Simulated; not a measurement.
# Si2Tb2Au2, PBE +U: a self-consistent calculation at fixed positions

Program: an electronic-structure code (development build), plane waves with its own PAW datasets. The cell is a known structure type with other elements put in, then strained and with its atoms displaced. It was generated, and needn't be a real material.

## Input

Lengths are in Å, energies in eV and positions fractional. Keys for the starting density, mixing and convergence are left out.

```yaml
crystal:
  lattice:
    - [4.092447, -0.075689, 0.044729]
    - [-2.111772, 3.635985, -0.048294]
    - [0.078714, -0.05269, 7.294181]
  atoms:
    - { symbol: Si, position: [0.323177, 0.673658, 0.769124], spin: 0.0 }
    - { symbol: Si, position: [0.67093, 0.331812, 0.281813], spin: 0.0 }
    - { symbol: Tb, position: [0.020365, 0.021554, 0.998614], spin: 6.0 }
    - { symbol: Tb, position: [0.99815, 0.981203, 0.499453], spin: 6.0 }
    - { symbol: Au, position: [0.351403, 0.670863, 0.230969], spin: 0.0 }
    - { symbol: Au, position: [0.667561, 0.320828, 0.737299], spin: 0.0 }
kpoints:
  mp_grid: { grid: [5, 5, 3], shift: [0.0, 0.5, 0.0] }
magnetization:
  spin_polarized: true
scf:
  occupations: { method: fermi_dirac }
hamiltonian:
  pseudopotentials: { kind: paw }
  xc: pbe
  hubbard:
    projectors: all-electron-ortho-atomic
    sites: [{ species: Tb, l: f, u_eff: 6.49 }]
basis:
  ecutwfc: 420
```

## Result

- Free energy: -47460.6089 eV per cell, -7910.1015 eV per atom (its zero depends on the PAW datasets)
- Energy extrapolated to zero smearing: -47460.5794 eV per cell
- Valence electrons: 84
- k-points at the start of the run: 38
- Spin: collinear
- Total spin moment of the cell: about 12.2 μB

Electrons near each atom are the smooth valence density's integral over a sphere (radii in Å: Si 1.40, Tb 1.40, Au 1.40). The spheres may overlap, only waves up to 11 Å⁻¹ are summed, and the values aren't ionic charges. The spin moments are the program's own, from other spheres that don't overlap.

| Atom | Electrons | Spin moment, μB |
|---|---|---|
| Si 1 | 3.92 | -0.03 |
| Si 2 | 3.85 | -0.03 |
| Tb 3 | 16.88 | 6.04 |
| Tb 4 | 16.89 | 6.04 |
| Au 5 | 18.30 | -0.01 |
| Au 6 | 18.33 | -0.01 |

Long-wave Fourier components of the smooth valence density, as its integral over the cell times exp(-iG·r), in electrons:

| h k l | d, Å | Re | Im |
|---|---|---|---|
| 0 0 1 | 7.292 | 0.43 | 0.20 |
| 0 0 2 | 3.646 | -3.37 | -3.90 |
| 1 -1 0 | 3.612 | 10.8 | -0.21 |
| 0 1 0 | 3.596 | 12.1 | -0.51 |
| 1 0 0 | 3.501 | 9.68 | -0.67 |
| 1 -1 1 | 3.271 | 19.3 | 2.08 |
| 0 1 -1 | 3.243 | -20.0 | -1.10 |
| 0 1 1 | 3.208 | 19.4 | 0.20 |
| 1 -1 -1 | 3.204 | -19.0 | 5.81 |
| 1 0 1 | 3.170 | -18.5 | -2.81 |
| 1 0 -1 | 3.142 | 17.6 | -5.35 |
| 1 -1 2 | 2.600 | 31.7 | 0.19 |
| 0 1 -2 | 2.578 | 28.6 | -1.65 |
| 0 1 2 | 2.543 | 29.7 | 1.96 |

This state isn't known to be the ground state. An open f shell has many self-consistent states, and a run often ends in a higher one.
